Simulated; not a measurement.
# Zn13Co, PBE: a self-consistent calculation at fixed positions

Program: an electronic-structure code (development build), plane waves with its own PAW datasets. The cell is strained, with displaced atoms. It was generated, and needn't be a real material.

## Input

Lengths are in Å, energies in eV and positions fractional. Keys for the starting density, mixing and convergence are left out.

```yaml
crystal:
  lattice:
    - [3.616089, 3.864373, 4.096044]
    - [3.596423, -3.771222, 4.026293]
    - [2.947683, -0.029211, -4.066589]
  atoms:
    - { symbol: Zn, position: [0.386936, 0.768938, 0.362789] }
    - { symbol: Zn, position: [0.260766, 0.619782, 0.72073] }
    - { symbol: Zn, position: [0.621777, 0.227494, 0.641093] }
    - { symbol: Zn, position: [0.785301, 0.403127, 0.329555] }
    - { symbol: Co, position: [0.998159, 0.010952, 0.498775] }
    - { symbol: Zn, position: [0.36343, 5.2e-05, 0.788409] }
    - { symbol: Zn, position: [0.968185, 0.621137, 0.191909] }
    - { symbol: Zn, position: [0.664982, 0.981491, 0.213059] }
    - { symbol: Zn, position: [0.015006, 0.366561, 0.832449] }
    - { symbol: Zn, position: [0.211494, 0.188272, 0.353179] }
    - { symbol: Zn, position: [0.797931, 0.767948, 0.686426] }
    - { symbol: Zn, position: [0.619331, 0.599856, 0.904983] }
    - { symbol: Zn, position: [0.398161, 0.369976, 0.085741] }
    - { symbol: Zn, position: [0.987499, 0.007074, 0.020031] }
kpoints:
  mp_grid: { grid: [3, 3, 4], shift: [0.0, 0.0, 0.5] }
magnetization:
  spin_polarized: false
scf:
  occupations: { method: cold, width: 0.0167 }
  lower_state_search: "off"
hamiltonian:
  pseudopotentials: { kind: paw }
  xc: pbe
basis:
  ecutwfc: 420
```

## Result

- Free energy: -48273.0161 eV per cell, -3448.0726 eV per atom (its zero depends on the PAW datasets)
- Energy extrapolated to zero smearing: -48273.0162 eV per cell
- Valence electrons: 173
- k-points at the start of the run: 18
- Spin: not polarised

Electrons near each atom are the smooth valence density's integral over a sphere (radii in Å: Zn 1.40, Co 1.39). The spheres may overlap, only waves up to 11 Å⁻¹ are summed, and the values aren't ionic charges.

| Atom | Electrons |
|---|---|
| Zn 1 | 11.30 |
| Zn 2 | 11.29 |
| Zn 3 | 11.29 |
| Zn 4 | 11.40 |
| Co 5 | 16.79 |
| Zn 6 | 11.42 |
| Zn 7 | 11.49 |
| Zn 8 | 11.45 |
| Zn 9 | 11.50 |
| Zn 10 | 11.45 |
| Zn 11 | 11.32 |
| Zn 12 | 11.57 |
| Zn 13 | 11.34 |
| Zn 14 | 11.41 |

Long-wave Fourier components of the smooth valence density, as its integral over the cell times exp(-iG·r), in electrons:

| h k l | d, Å | Re | Im |
|---|---|---|---|
| 1 0 0 | 6.240 | 10.2 | 4.26 |
| 0 1 0 | 6.153 | 8.20 | -0.46 |
| 1 1 0 | 5.303 | 4.72 | -6.24 |
| 0 0 1 | 4.904 | -4.19 | 0.93 |
| 1 0 -1 | 4.133 | -9.08 | 5.44 |
| 0 1 -1 | 4.078 | -11.3 | 4.29 |
| 1 1 -1 | 4.064 | -14.3 | 3.18 |
| 1 -1 0 | 3.817 | 12.3 | -0.85 |
| 0 1 1 | 3.631 | -22.3 | -1.80 |
| 1 0 1 | 3.628 | -2.91 | -3.91 |
| 1 1 1 | 3.267 | -11.8 | 7.07 |
| 2 1 0 | 3.226 | -4.25 | -7.03 |
| 1 2 0 | 3.190 | 8.95 | 1.20 |
| 2 0 0 | 3.120 | 6.14 | 9.71 |

This state isn't known to be the ground state.
